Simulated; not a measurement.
# BiRbF6, r2SCAN: a self-consistent calculation at fixed positions

Program: an electronic-structure code (development build), plane waves with its own PAW datasets. The cell matches entry 1527498 of the Crystallography Open Database, at 1.038 times its volume per atom.

## Input

Lengths are in Å, energies in eV and positions fractional. Keys for the starting density, mixing and convergence are left out.

```yaml
crystal:
  lattice:
    - [3.90386, 2.253892, 2.662309]
    - [-3.90386, 2.253892, 2.662309]
    - [0.0, -4.507794, 2.662309]
  atoms:
    - { symbol: Bi, position: [0.0, 0.0, 0.0] }
    - { symbol: Rb, position: [0.5, 0.5, 0.5] }
    - { symbol: F, position: [0.716, 0.789, 0.103] }
    - { symbol: F, position: [0.103, 0.716, 0.789] }
    - { symbol: F, position: [0.789, 0.103, 0.716] }
    - { symbol: F, position: [0.284, 0.211, 0.897] }
    - { symbol: F, position: [0.897, 0.284, 0.211] }
    - { symbol: F, position: [0.211, 0.897, 0.284] }
kpoints:
  mp_grid: { grid: [4, 4, 4], shift: [0.0, 0.0, 0.0] }
magnetization:
  spin_polarized: false
scf:
  occupations: { method: fermi_dirac }
  lower_state_search: "off"
hamiltonian:
  pseudopotentials: { kind: paw }
  xc: r2scan
basis:
  ecutwfc: 500
```

## Result

- Free energy: -20548.5755 eV per cell, -2568.5719 eV per atom (its zero depends on the PAW datasets)
- Energy extrapolated to zero smearing: -20548.5755 eV per cell
- Valence electrons: 66
- k-points at the start of the run: 14
- Spin: not polarised

Electrons near each atom are the smooth valence density's integral over a sphere (radii in Å: Bi 1.40, Rb 1.40, F 0.96). The spheres may overlap, only waves up to 11 Å⁻¹ are summed, and the values aren't ionic charges.

| Atom | Electrons |
|---|---|
| Bi 1 | 13.96 |
| Rb 2 | 7.44 |
| F 3 | 6.78 |
| F 4 | 6.78 |
| F 5 | 6.78 |
| F 6 | 6.78 |
| F 7 | 6.78 |
| F 8 | 6.78 |

Long-wave Fourier components of the smooth valence density, as its integral over the cell times exp(-iG·r), in electrons:

| h k l | d, Å | Re | Im |
|---|---|---|---|
| 0 0 1 | 5.161 | 15.5 | 0.00 |
| 0 1 0 | 5.161 | 15.5 | 0.00 |
| 1 0 0 | 5.161 | 15.5 | 0.00 |
| 0 1 -1 | 3.904 | 11.9 | 0.00 |
| 1 0 -1 | 3.904 | 11.9 | 0.00 |
| 1 -1 0 | 3.904 | 11.9 | 0.00 |
| 1 1 0 | 3.438 | 15.9 | 0.00 |
| 1 0 1 | 3.438 | 15.9 | 0.00 |
| 0 1 1 | 3.438 | 15.9 | 0.00 |
| 1 1 -1 | 3.113 | 10.5 | 0.00 |
| 1 -1 1 | 3.113 | 10.5 | 0.00 |
| 1 -1 -1 | 3.113 | 10.5 | 0.00 |
| 1 1 1 | 2.662 | -20.6 | 0.00 |
| 0 0 2 | 2.580 | -5.29 | 0.00 |

This state isn't known to be the ground state.
